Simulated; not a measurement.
# K2Cl2O6, a composed functional: a self-consistent calculation at fixed positions

Program: an electronic-structure code (development build), plane waves with its own PAW datasets. The cell matches entry 2106873 of the Crystallography Open Database, at 0.973 times its volume per atom.

## Input

Lengths are in Å, energies in eV and positions fractional. Keys for the starting density, mixing and convergence are left out.

```yaml
crystal:
  lattice:
    - [4.58832687, 0.0, 0.0]
    - [0.0, 5.51788424, 0.0]
    - [-2.41255813, 0.0, 6.55361727]
  atoms:
    - { symbol: K, position: [0.3555, 0.25, 0.7086] }
    - { symbol: K, position: [0.6445, 0.75, 0.2914] }
    - { symbol: Cl, position: [0.121, 0.25, 0.1745] }
    - { symbol: Cl, position: [0.879, 0.75, 0.8255] }
    - { symbol: O, position: [0.4009, 0.25, 0.1165] }
    - { symbol: O, position: [0.5991, 0.75, 0.8835] }
    - { symbol: O, position: [0.1456, 0.4639, 0.3057] }
    - { symbol: O, position: [0.8544, 0.9639, 0.6943] }
    - { symbol: O, position: [0.8544, 0.5361, 0.6943] }
    - { symbol: O, position: [0.1456, 0.0361, 0.3057] }
kpoints:
  mp_grid: { grid: [4, 3, 3], shift: [0.5, 0.5, 0.5] }
magnetization:
  spin_polarized: false
scf:
  occupations: { method: fermi_dirac, width: 0.0123 }
  lower_state_search: "off"
hamiltonian:
  pseudopotentials: { kind: paw }
  xc: { exchange: rpbe, correlation: lyp }
basis:
  ecutwfc: 420
```

## Result

- Free energy: -8666.4869 eV per cell, -866.6487 eV per atom (its zero depends on the PAW datasets)
- Energy extrapolated to zero smearing: -8666.4869 eV per cell
- Valence electrons: 68
- k-points at the start of the run: 12
- Spin: not polarised

Electrons near each atom are the smooth valence density's integral over a sphere (radii in Å: K 1.40, Cl 1.28, O 0.95). The spheres may overlap, only waves up to 11 Å⁻¹ are summed, and the values aren't ionic charges.

| Atom | Electrons |
|---|---|
| K 1 | 7.84 |
| K 2 | 7.84 |
| Cl 3 | 9.24 |
| Cl 4 | 9.24 |
| O 5 | 5.92 |
| O 6 | 5.92 |
| O 7 | 5.93 |
| O 8 | 5.93 |
| O 9 | 5.93 |
| O 10 | 5.93 |

Long-wave Fourier components of the smooth valence density, as its integral over the cell times exp(-iG·r), in electrons:

| h k l | d, Å | Re | Im |
|---|---|---|---|
| 0 0 1 | 6.554 | 1.99 | 0.00 |
| 1 0 -1 | 4.355 | 9.77 | 0.00 |
| 1 0 0 | 4.306 | 2.96 | 0.00 |
| 0 1 1 | 4.221 | -6.86 | 0.00 |
| 0 1 -1 | 4.221 | 6.86 | 0.00 |
| 1 1 -1 | 3.418 | 5.74 | 0.00 |
| 1 -1 -1 | 3.418 | -5.74 | 0.00 |
| 1 1 0 | 3.395 | -22.7 | 0.00 |
| 1 -1 0 | 3.395 | 22.7 | 0.00 |
| 0 0 2 | 3.277 | -26.8 | 0.00 |
| 1 0 -2 | 3.193 | -2.73 | 0.00 |
| 1 0 1 | 3.136 | -18.4 | 0.00 |
| 0 1 2 | 2.817 | -15.5 | 0.00 |
| 0 1 -2 | 2.817 | 15.5 | 0.00 |

This state isn't known to be the ground state.
